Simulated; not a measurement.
# Co2V4O8, r2SCAN: a self-consistent calculation at fixed positions

Program: an electronic-structure code (development build), plane waves with its own PAW datasets. The cell is a known structure type with other elements put in, at an estimated volume. It was generated, and needn't be a real material.

## Input

Lengths are in Å, energies in eV and positions fractional. Keys for the starting density, mixing and convergence are left out.

```yaml
crystal:
  lattice:
    - [0.0, 4.13116656, 4.13116656]
    - [4.13116656, 0.0, 4.13116656]
    - [4.13116656, 4.13116656, 0.0]
  atoms:
    - { symbol: Co, position: [0.125, 0.125, 0.125] }
    - { symbol: Co, position: [0.875, 0.875, 0.875] }
    - { symbol: V, position: [0.5, 0.5, 0.5] }
    - { symbol: V, position: [0.0, 0.5, 0.5] }
    - { symbol: V, position: [0.5, 0.5, 0.0] }
    - { symbol: V, position: [0.5, 0.0, 0.5] }
    - { symbol: O, position: [0.2621, 0.2621, 0.2621] }
    - { symbol: O, position: [0.2863, 0.7379, 0.7379] }
    - { symbol: O, position: [0.2621, 0.2621, 0.7137] }
    - { symbol: O, position: [0.7379, 0.2863, 0.7379] }
    - { symbol: O, position: [0.7137, 0.2621, 0.2621] }
    - { symbol: O, position: [0.7379, 0.7379, 0.7379] }
    - { symbol: O, position: [0.2621, 0.7137, 0.2621] }
    - { symbol: O, position: [0.7379, 0.7379, 0.2863] }
kpoints:
  mp_grid: { grid: [4, 4, 4], shift: [0.0, 0.0, 0.0] }
magnetization:
  spin_polarized: false
scf:
  occupations: { method: fermi_dirac }
  lower_state_search: "off"
hamiltonian:
  pseudopotentials: { kind: paw }
  xc: r2scan
basis:
  ecutwfc: 500
```

## Result

- Free energy: -26485.3219 eV per cell, -1891.8087 eV per atom (its zero depends on the PAW datasets)
- Energy extrapolated to zero smearing: -26485.0594 eV per cell
- Valence electrons: 134
- k-points at the start of the run: 8
- Spin: not polarised

Electrons near each atom are the smooth valence density's integral over a sphere (radii in Å: Co 1.39, V 1.40, O 0.95). The spheres may overlap, only waves up to 11 Å⁻¹ are summed, and the values aren't ionic charges.

| Atom | Electrons |
|---|---|
| Co 1 | 16.87 |
| Co 2 | 16.87 |
| V 3 | 13.17 |
| V 4 | 13.17 |
| V 5 | 13.17 |
| V 6 | 13.17 |
| O 7 | 5.81 |
| O 8 | 5.81 |
| O 9 | 5.81 |
| O 10 | 5.81 |
| O 11 | 5.81 |
| O 12 | 5.81 |
| O 13 | 5.81 |
| O 14 | 5.81 |

Long-wave Fourier components of the smooth valence density, as its integral over the cell times exp(-iG·r), in electrons:

| h k l | d, Å | Re | Im |
|---|---|---|---|
| 0 0 1 | 4.770 | -4.94 | 0.00 |
| 0 1 0 | 4.770 | -4.94 | 0.00 |
| 1 0 0 | 4.770 | -4.94 | 0.00 |
| 1 1 1 | 4.770 | 4.94 | 0.00 |
| 0 1 -1 | 2.921 | 25.6 | 0.00 |
| 1 0 -1 | 2.921 | 25.6 | 0.00 |
| 1 1 2 | 2.921 | -25.6 | 0.00 |
| 1 2 1 | 2.921 | -25.6 | 0.00 |
| 1 -1 0 | 2.921 | 25.6 | 0.00 |
| 2 1 1 | 2.921 | -25.6 | 0.00 |
| 0 1 2 | 2.491 | -29.1 | 0.00 |
| 0 2 1 | 2.491 | -29.1 | 0.00 |
| 1 0 2 | 2.491 | -29.1 | 0.00 |
| 1 1 -1 | 2.491 | 29.1 | 0.00 |

This state isn't known to be the ground state.
